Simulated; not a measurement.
# Fe2As4P, r2SCAN +U: a self-consistent calculation at fixed positions

Program: an electronic-structure code (development build), plane waves with its own PAW datasets. The cell is a crystal's, with a point defect. It was generated, and needn't be a real material.

## Input

Lengths are in Å, energies in eV and positions fractional. Keys for the starting density, mixing and convergence are left out.

```yaml
crystal:
  lattice:
    - [5.61489, -0.105864, 0.035259]
    - [-0.119535, 6.237168, -0.138489]
    - [0.01917, -0.066683, 2.988195]
  atoms:
    - { symbol: Fe, position: [0.01152, 0.997799, 0.984313], spin: 4.0 }
    - { symbol: Fe, position: [0.504551, 0.496309, 0.512898], spin: 4.0 }
    - { symbol: As, position: [0.170687, 0.364088, 0.980492] }
    - { symbol: As, position: [0.818369, 0.628426, 0.991228] }
    - { symbol: As, position: [0.686231, 0.138836, 0.490765] }
    - { symbol: As, position: [0.333436, 0.863274, 0.485851] }
    - { symbol: P, position: [0.617358, 0.914312, 0.000374] }
kpoints:
  mp_grid: { grid: [3, 3, 6], shift: [0.5, 0.0, 0.0] }
magnetization:
  spin_polarized: true
scf:
  occupations: { method: gaussian, width: 0.0159 }
hamiltonian:
  pseudopotentials: { kind: paw }
  xc: r2scan
  hubbard:
    projectors: all-electron-ortho-atomic
    sites: [{ species: Fe, l: d, u_eff: 4.42 }]
total_charge: -1
basis:
  ecutwfc: 500
```

## Result

- Free energy: -29163.9586 eV per cell, -4166.2798 eV per atom (its zero depends on the PAW datasets)
- Energy extrapolated to zero smearing: -29163.9584 eV per cell
- Valence electrons: 98
- k-points at the start of the run: 28
- Spin: collinear
- Total spin moment of the cell: about 5.0 μB

Electrons near each atom are the smooth valence density's integral over a sphere (radii in Å: Fe 1.40, As 1.40, P 1.39). The spheres may overlap, only waves up to 11 Å⁻¹ are summed, and the values aren't ionic charges. The spin moments are the program's own, from other spheres that don't overlap.

| Atom | Electrons | Spin moment, μB |
|---|---|---|
| Fe 1 | 16.07 | 2.53 |
| Fe 2 | 15.93 | 2.59 |
| As 3 | 14.27 | -0.14 |
| As 4 | 14.64 | -0.03 |
| As 5 | 15.07 | -0.01 |
| As 6 | 14.79 | -0.01 |
| P 7 | 6.38 | 0.00 |

Long-wave Fourier components of the smooth valence density, as its integral over the cell times exp(-iG·r), in electrons:

| h k l | d, Å | Re | Im |
|---|---|---|---|
| 0 1 0 | 6.229 | 2.59 | 1.32 |
| 1 0 0 | 5.612 | -2.66 | 2.94 |
| 1 -1 0 | 4.250 | 11.2 | 2.38 |
| 1 1 0 | 4.093 | 10.0 | -2.25 |
| 0 2 0 | 3.115 | 19.2 | 2.45 |
| 0 0 1 | 2.986 | 1.68 | 2.36 |
| 2 0 0 | 2.806 | -0.90 | -3.15 |
| 1 -2 0 | 2.768 | -32.8 | 2.21 |
| 0 1 -1 | 2.740 | -2.70 | 2.87 |
| 1 2 0 | 2.681 | 32.1 | -1.16 |
| 1 0 1 | 2.648 | 37.0 | 1.16 |
| 0 1 1 | 2.647 | -1.22 | -0.87 |
| 1 0 -1 | 2.623 | 36.0 | -1.95 |
| 2 -1 0 | 2.595 | 21.4 | -1.60 |

This state isn't known to be the ground state.
